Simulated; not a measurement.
# I7La, a composed functional: a self-consistent calculation at fixed positions

Program: an electronic-structure code (development build), plane waves with its own PAW datasets. The cell is a crystal's, with a point defect. It was generated, and needn't be a real material.

## Input

Lengths are in Å, energies in eV and positions fractional. Keys for the starting density, mixing and convergence are left out.

```yaml
crystal:
  lattice:
    - [0.011101, 4.42445, 0.112911]
    - [8.162785, -2.191808, -0.114267]
    - [-0.230735, 1.956483, -9.968688]
  atoms:
    - { symbol: I, position: [0.653953, 0.108063, 0.813788] }
    - { symbol: I, position: [0.355132, 0.875465, 0.1781] }
    - { symbol: La, position: [0.926153, 0.694019, 0.827333] }
    - { symbol: I, position: [0.058204, 0.301237, 0.170024] }
    - { symbol: I, position: [0.120924, 0.790349, 0.566466] }
    - { symbol: I, position: [0.871433, 0.234242, 0.461213] }
    - { symbol: I, position: [0.310988, 0.434723, 0.802665] }
    - { symbol: I, position: [0.691123, 0.583768, 0.185123] }
kpoints:
  mp_grid: { grid: [4, 3, 2], shift: [0.5, 0.5, 0.0] }
magnetization:
  spin_polarized: false
scf:
  occupations: { method: fermi_dirac }
  lower_state_search: "off"
hamiltonian:
  pseudopotentials: { kind: paw }
  xc: { exchange: slater, correlation: lda }
basis:
  ecutwfc: 420
```

## Result

- Free energy: -57569.5321 eV per cell, -7196.1915 eV per atom (its zero depends on the PAW datasets)
- Energy extrapolated to zero smearing: -57569.4294 eV per cell
- Valence electrons: 130
- k-points at the start of the run: 12
- Spin: not polarised

Electrons near each atom are the smooth valence density's integral over a sphere (radii in Å: I 1.40, La 1.40). The spheres may overlap, only waves up to 11 Å⁻¹ are summed, and the values aren't ionic charges.

| Atom | Electrons |
|---|---|
| I 1 | 15.01 |
| I 2 | 14.95 |
| La 3 | 8.20 |
| I 4 | 14.92 |
| I 5 | 15.15 |
| I 6 | 14.92 |
| I 7 | 15.13 |
| I 8 | 14.96 |

Long-wave Fourier components of the smooth valence density, as its integral over the cell times exp(-iG·r), in electrons:

| h k l | d, Å | Re | Im |
|---|---|---|---|
| 0 0 1 | 10.017 | 6.71 | -1.95 |
| 0 1 0 | 8.167 | -7.10 | -3.80 |
| 0 1 -1 | 6.381 | -10.7 | -2.92 |
| 0 1 1 | 6.280 | -6.86 | 2.68 |
| 0 0 2 | 5.008 | -28.3 | -12.0 |
| 0 1 -2 | 4.301 | -10.2 | -0.92 |
| 0 1 2 | 4.239 | 31.8 | 0.48 |
| 1 0 0 | 4.223 | 10.9 | -0.98 |
| 1 -1 0 | 4.208 | -19.1 | 7.96 |
| 1 0 1 | 4.132 | -15.4 | -4.91 |
| 1 -1 1 | 4.131 | 13.4 | 3.78 |
| 0 2 0 | 4.084 | -20.0 | 5.63 |
| 0 2 -1 | 3.803 | 10.2 | -9.85 |
| 0 2 1 | 3.760 | 30.7 | 5.89 |

This state isn't known to be the ground state.
